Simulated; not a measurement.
# TlNi2S2, PBE: a self-consistent calculation at fixed positions

Program: an electronic-structure code (development build), plane waves with its own PAW datasets. The cell is disordered. It was generated, and needn't be a real material.

## Input

Lengths are in Å, energies in eV and positions fractional. Keys for the starting density, mixing and convergence are left out.

```yaml
crystal:
  lattice:
    - [5.057936, -0.775649, 0.557285]
    - [-0.000172, 3.747526, 0.637187]
    - [-0.909524, -0.698773, 4.752443]
  atoms:
    - { symbol: Tl, position: [0.457658, 0.761386, 0.527878] }
    - { symbol: Ni, position: [0.212066, 0.202219, 0.133483] }
    - { symbol: Ni, position: [0.686977, 0.291544, 0.912765] }
    - { symbol: S, position: [0.979054, 0.857397, 0.716602] }
    - { symbol: S, position: [0.835892, 0.342993, 0.421533] }
kpoints:
  mp_grid: { grid: [4, 5, 4], shift: [0.0, 0.5, 0.5] }
magnetization:
  spin_polarized: false
scf:
  occupations: { method: fermi_dirac }
  lower_state_search: "off"
hamiltonian:
  pseudopotentials: { kind: paw }
  xc: pbe
basis:
  ecutwfc: 420
```

## Result

- Free energy: -24924.4758 eV per cell, -4984.8952 eV per atom (its zero depends on the PAW datasets)
- Energy extrapolated to zero smearing: -24924.3856 eV per cell
- Valence electrons: 61
- k-points at the start of the run: 40
- Spin: not polarised

Electrons near each atom are the smooth valence density's integral over a sphere (radii in Å: Tl 1.40, Ni 1.38, S 1.32). The spheres may overlap, only waves up to 11 Å⁻¹ are summed, and the values aren't ionic charges.

| Atom | Electrons |
|---|---|
| Tl 1 | 11.32 |
| Ni 2 | 17.14 |
| Ni 3 | 17.27 |
| S 4 | 5.22 |
| S 5 | 5.27 |

Long-wave Fourier components of the smooth valence density, as its integral over the cell times exp(-iG·r), in electrons:

| h k l | d, Å | Re | Im |
|---|---|---|---|
| 1 0 0 | 5.096 | -5.51 | 0.91 |
| 0 0 1 | 4.881 | 9.88 | 0.34 |
| 0 1 0 | 3.768 | 1.42 | -20.3 |
| 1 0 -1 | 3.623 | 19.4 | 6.03 |
| 1 0 1 | 3.434 | -13.2 | -2.91 |
| 1 -1 0 | 3.237 | -0.36 | -4.59 |
| 0 1 1 | 3.005 | -6.83 | -27.7 |
| 0 1 -1 | 2.962 | 6.96 | -22.5 |
| 1 1 0 | 2.858 | 5.24 | -11.5 |
| 1 -1 -1 | 2.758 | -0.40 | 0.07 |
| 1 -1 1 | 2.641 | 7.10 | -24.9 |
| 2 0 0 | 2.548 | -14.1 | -9.64 |
| 1 1 -1 | 2.487 | 8.19 | -11.3 |
| 1 1 1 | 2.446 | -5.20 | 18.1 |

This state isn't known to be the ground state.
